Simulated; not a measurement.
# ZrSrO3, PBE: a self-consistent calculation at fixed positions

Program: an electronic-structure code (development build), plane waves with its own PAW datasets. The cell is strained, with displaced atoms. It was generated, and needn't be a real material.

## Input

Lengths are in Å, energies in eV and positions fractional. Keys for the starting density, mixing and convergence are left out.

```yaml
crystal:
  lattice:
    - [4.101337, -0.057639, -0.060686]
    - [-0.057639, 4.095376, -0.07736]
    - [-0.060686, -0.07736, 3.97826]
  atoms:
    - { symbol: Zr, position: [0.982986, 0.990581, 0.978888] }
    - { symbol: Sr, position: [0.513868, 0.530972, 0.523108] }
    - { symbol: O, position: [0.443778, 0.992459, 0.988992] }
    - { symbol: O, position: [0.020823, 0.482867, 0.987293] }
    - { symbol: O, position: [0.969294, 0.964016, 0.459889] }
kpoints:
  mp_grid: { grid: [5, 5, 5], shift: [0.5, 0.5, 0.0] }
magnetization:
  spin_polarized: false
scf:
  occupations: { method: fermi_dirac, width: 0.0129 }
  lower_state_search: "off"
hamiltonian:
  pseudopotentials: { kind: paw }
  xc: pbe
basis:
  ecutwfc: 420
```

## Result

- Free energy: -9438.1927 eV per cell, -1887.6385 eV per atom (its zero depends on the PAW datasets)
- Energy extrapolated to zero smearing: -9438.1927 eV per cell
- Valence electrons: 40
- k-points at the start of the run: 63
- Spin: not polarised

Electrons near each atom are the smooth valence density's integral over a sphere (radii in Å: Zr 1.40, Sr 1.40, O 0.95). The spheres may overlap, only waves up to 11 Å⁻¹ are summed, and the values aren't ionic charges.

| Atom | Electrons |
|---|---|
| Zr 1 | 11.04 |
| Sr 2 | 8.03 |
| O 3 | 5.80 |
| O 4 | 5.77 |
| O 5 | 5.83 |

Long-wave Fourier components of the smooth valence density, as the integral over the cell of the density times exp(-iG·r), in electrons:

| h k l | d, Å | Re | Im |
|---|---|---|---|
| 1 0 0 | 4.099 | 7.04 | -0.14 |
| 0 1 0 | 4.092 | 6.85 | 2.55 |
| 0 0 1 | 3.975 | 6.92 | 1.38 |
| 1 -1 0 | 2.939 | 6.08 | 0.33 |
| 0 1 -1 | 2.908 | 5.66 | -0.75 |
| 1 0 -1 | 2.898 | 5.72 | -1.83 |
| 1 1 0 | 2.855 | 5.24 | -0.12 |
| 1 0 1 | 2.810 | 5.93 | -3.60 |
| 0 1 1 | 2.797 | 5.54 | -2.71 |
| 1 1 -1 | 2.374 | -9.97 | -0.88 |
| 1 -1 1 | 2.370 | -9.94 | -0.70 |
| 1 -1 -1 | 2.356 | -9.67 | 0.17 |
| 1 1 1 | 2.267 | -8.46 | -1.62 |
| 2 0 0 | 2.049 | 14.1 | 2.80 |

This state isn't known to be the ground state.
